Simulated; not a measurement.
# Li2O4H6, a composed functional: a self-consistent calculation at fixed positions

Program: an electronic-structure code (development build), plane waves with its own PAW datasets. The cell matches entry 2101141 of the Crystallography Open Database, at 0.980 times its volume per atom.

## Input

Lengths are in Å, energies in eV and positions fractional. Keys for the starting density, mixing and convergence are left out.

```yaml
crystal:
  lattice:
    - [3.68306523, 4.12516418, 0.0]
    - [3.68306523, -4.12516418, 0.0]
    - [1.09107697, 0.0, -2.98037574]
  atoms:
    - { symbol: Li, position: [0.3479, 0.6521, 0.5] }
    - { symbol: Li, position: [0.6521, 0.3479, 0.5] }
    - { symbol: O, position: [0.286, 0.286, 0.6041] }
    - { symbol: O, position: [0.714, 0.714, 0.3959] }
    - { symbol: O, position: [0.20668, 0.79332, 0.0] }
    - { symbol: O, position: [0.79332, 0.20668, 0.0] }
    - { symbol: H, position: [0.2653, 0.2653, 0.3263] }
    - { symbol: H, position: [0.7347, 0.7347, 0.6737] }
    - { symbol: H, position: [0.2439, 0.97862, 0.8611] }
    - { symbol: H, position: [0.02138, 0.7561, 0.1389] }
    - { symbol: H, position: [0.7561, 0.02138, 0.1389] }
    - { symbol: H, position: [0.97862, 0.2439, 0.8611] }
kpoints:
  mp_grid: { grid: [4, 4, 6], shift: [0.5, 0.5, 0.0] }
magnetization:
  spin_polarized: false
scf:
  occupations: { method: gaussian, width: 0.017 }
  lower_state_search: "off"
hamiltonian:
  pseudopotentials: { kind: paw }
  xc: { exchange: r2scan, correlation: pbe }
basis:
  ecutwfc: 500
```

## Result

- Free energy: -2786.6890 eV per cell, -232.2241 eV per atom (its zero depends on the PAW datasets)
- Energy extrapolated to zero smearing: -2786.6890 eV per cell
- Valence electrons: 36
- k-points at the start of the run: 32
- Spin: not polarised

Electrons near each atom are the smooth valence density's integral over a sphere (radii in Å: Li 1.40, O 0.95, H 0.66). The spheres may overlap, only waves up to 11 Å⁻¹ are summed, and the values aren't ionic charges.

| Atom | Electrons |
|---|---|
| Li 1 | 3.66 |
| Li 2 | 3.66 |
| O 3 | 5.93 |
| O 4 | 5.93 |
| O 5 | 6.05 |
| O 6 | 6.05 |
| H 7 | 1.13 |
| H 8 | 1.13 |
| H 9 | 1.00 |
| H 10 | 1.00 |
| H 11 | 1.00 |
| H 12 | 1.00 |

Long-wave Fourier components of the smooth valence density, as its integral over the cell times exp(-iG·r), in electrons:

| h k l | d, Å | Re | Im |
|---|---|---|---|
| 0 1 0 | 5.301 | -0.92 | 0.00 |
| 1 0 0 | 5.301 | -0.92 | 0.00 |
| 1 -1 0 | 4.125 | 1.22 | 0.00 |
| 1 1 0 | 3.459 | 4.34 | 0.00 |
| 0 0 1 | 2.980 | -1.27 | 0.00 |
| 0 1 1 | 2.951 | 12.2 | 0.00 |
| 1 0 1 | 2.951 | 12.2 | 0.00 |
| 1 1 1 | 2.779 | 11.2 | 0.00 |
| 0 2 0 | 2.650 | -16.9 | 0.00 |
| 2 0 0 | 2.650 | -16.9 | 0.00 |
| 1 -2 0 | 2.555 | -5.58 | 0.00 |
| 2 -1 0 | 2.555 | -5.58 | 0.00 |
| 1 -1 1 | 2.416 | -12.2 | 0.00 |
| 1 -1 -1 | 2.416 | -12.2 | 0.00 |

This state isn't known to be the ground state.
